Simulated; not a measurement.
# O4Rh2, PBE: a self-consistent calculation at fixed positions

Program: an electronic-structure code (development build), plane waves with its own PAW datasets. The cell matches entry 1538934 of the Crystallography Open Database, at 1.023 times its volume per atom.

## Input

Lengths are in Å, energies in eV and positions fractional. Keys for the starting density, mixing and convergence are left out.

```yaml
crystal:
  lattice:
    - [4.523232, 0.0, 0.0]
    - [0.0, 4.523232, 0.0]
    - [0.0, 0.0, 3.113564]
  atoms:
    - { symbol: O, position: [0.307, 0.307, 0.0] }
    - { symbol: O, position: [0.193, 0.807, 0.5] }
    - { symbol: O, position: [0.693, 0.693, 0.0] }
    - { symbol: O, position: [0.807, 0.193, 0.5] }
    - { symbol: Rh, position: [0.0, 0.0, 0.0] }
    - { symbol: Rh, position: [0.5, 0.5, 0.5] }
kpoints:
  mp_grid: { grid: [4, 4, 6], shift: [0.5, 0.5, 0.5] }
magnetization:
  spin_polarized: false
scf:
  occupations: { method: fermi_dirac }
  lower_state_search: "off"
hamiltonian:
  pseudopotentials: { kind: paw }
  xc: pbe
basis:
  ecutwfc: 420
```

## Result

- Free energy: -15070.5010 eV per cell, -2511.7502 eV per atom (its zero depends on the PAW datasets)
- Energy extrapolated to zero smearing: -15070.4365 eV per cell
- Valence electrons: 58
- k-points at the start of the run: 9
- Spin: not polarised

Electrons near each atom are the smooth valence density's integral over a sphere (radii in Å: O 0.95, Rh 1.40). The spheres may overlap, only waves up to 11 Å⁻¹ are summed, and the values aren't ionic charges.

| Atom | Electrons |
|---|---|
| O 1 | 5.69 |
| O 2 | 5.69 |
| O 3 | 5.69 |
| O 4 | 5.69 |
| Rh 5 | 16.88 |
| Rh 6 | 16.88 |

Long-wave Fourier components of the smooth valence density, as its integral over the cell times exp(-iG·r), in electrons:

| h k l | d, Å | Re | Im |
|---|---|---|---|
| 1 1 0 | 3.198 | 24.2 | 0.00 |
| 1 -1 0 | 3.198 | 24.2 | 0.00 |
| 0 1 1 | 2.565 | 12.7 | 0.00 |
| 0 1 -1 | 2.565 | 12.7 | 0.00 |
| 1 0 1 | 2.565 | 12.7 | 0.00 |
| 1 0 -1 | 2.565 | 12.7 | 0.00 |
| 0 2 0 | 2.262 | 5.42 | 0.00 |
| 2 0 0 | 2.262 | 5.42 | 0.00 |
| 1 1 1 | 2.231 | -11.9 | 0.00 |
| 1 1 -1 | 2.231 | -11.9 | 0.00 |
| 1 -1 1 | 2.231 | 11.9 | 0.00 |
| 1 -1 -1 | 2.231 | 11.9 | 0.00 |
| 1 2 0 | 2.023 | 7.50 | 0.00 |
| 1 -2 0 | 2.023 | -7.50 | 0.00 |

This state isn't known to be the ground state.
